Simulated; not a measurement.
# AuF5Co, r2SCAN +U with spin-orbit coupling: a self-consistent calculation at fixed positions

Program: an electronic-structure code (development build), plane waves with its own PAW datasets. The cell is a known structure type with other elements put in, at an estimated volume. It was generated, and needn't be a real material.

## Input

Lengths are in Å, energies in eV and positions fractional. Keys for the starting density, mixing and convergence are left out.

```yaml
crystal:
  lattice:
    - [5.498909, 0.0, 0.0]
    - [0.031935, 4.945542, 0.0]
    - [-0.561413, -1.109774, 3.465763]
  atoms:
    - { symbol: Au, position: [0.0, 0.0, 0.0] }
    - { symbol: F, position: [0.1389, 0.2717, 0.8031] }
    - { symbol: F, position: [0.8611, 0.7283, 0.1969] }
    - { symbol: F, position: [0.5, 0.5, 0.5] }
    - { symbol: F, position: [0.686, 0.1416, 0.8871] }
    - { symbol: F, position: [0.314, 0.8584, 0.1129] }
    - { symbol: Co, position: [0.5, 0.5, 0.0], spin: 3, spin_axis: [-0.15247, -0.30139, 0.94123] }
kpoints:
  mp_grid: { grid: [4, 4, 5], shift: [0.0, 0.5, 0.0] }
magnetization:
  noncollinear: true
  spin_orbit: true
scf:
  occupations: { method: fermi_dirac }
hamiltonian:
  pseudopotentials: { kind: paw_fr }
  xc: r2scan
  hubbard:
    projectors: all-electron-ortho-atomic
    sites: [{ species: Co, l: d, u_eff: 1.37 }]
basis:
  ecutwfc: 500
```

## Result

- Free energy: -22313.9627 eV per cell, -3187.7090 eV per atom (its zero depends on the PAW datasets)
- Energy extrapolated to zero smearing: -22313.9603 eV per cell
- Valence electrons: 71
- k-points at the start of the run: 40
- Spin: spinor wavefunctions
- Total spin moment of the cell: about (-0.5, -0.9, 2.8) μB

Electrons near each atom are the smooth valence density's integral over a sphere (radii in Å: Au 1.40, F 0.96, Co 1.39). The spheres may overlap, only waves up to 11 Å⁻¹ are summed, and the values aren't ionic charges. The spin moments are the program's own, under a smooth weight round each atom that overlaps its neighbours', so an atom can show some of a neighbour's spin and they needn't add up to the total.

| Atom | Electrons | Spin moment (x, y, z), μB |
|---|---|---|
| Au 1 | 18.38 | 0.00, 0.00, 0.02 |
| F 2 | 6.74 | -0.01, -0.02, 0.06 |
| F 3 | 6.74 | -0.01, -0.02, 0.06 |
| F 4 | 6.82 | -0.06, -0.13, 0.40 |
| F 5 | 6.78 | -0.02, -0.04, 0.12 |
| F 6 | 6.78 | -0.02, -0.04, 0.12 |
| Co 7 | 16.77 | -0.41, -0.80, 2.51 |

Eigenvalues of the Hubbard occupation matrices (spin and orbital together):

- Co 7 3d: 0.06 0.07 0.12 0.97 0.97 0.98 0.99 1.00 1.00 1.00

Long-wave Fourier components of the smooth valence density, as its integral over the cell times exp(-iG·r), in electrons:

| h k l | d, Å | Re | Im |
|---|---|---|---|
| 1 0 0 | 5.430 | -2.41 | 0.00 |
| 0 1 0 | 4.710 | 0.43 | 0.00 |
| 1 -1 0 | 3.634 | 29.1 | 0.00 |
| 1 1 0 | 3.486 | 27.5 | 0.00 |
| 0 0 1 | 3.466 | 32.6 | 0.00 |
| 0 1 -1 | 3.316 | -6.23 | 0.00 |
| 1 0 -1 | 3.156 | 2.59 | 0.00 |
| 1 1 -1 | 2.996 | 20.0 | 0.00 |
| 1 0 1 | 2.732 | 4.28 | 0.00 |
| 2 0 0 | 2.715 | 18.6 | 0.00 |
| 1 -1 1 | 2.688 | 2.80 | 0.00 |
| 0 1 1 | 2.457 | 20.9 | 0.00 |
| 2 -1 0 | 2.396 | 4.21 | 0.00 |
| 1 -1 -1 | 2.360 | 18.4 | 0.00 |

This state isn't known to be the ground state.
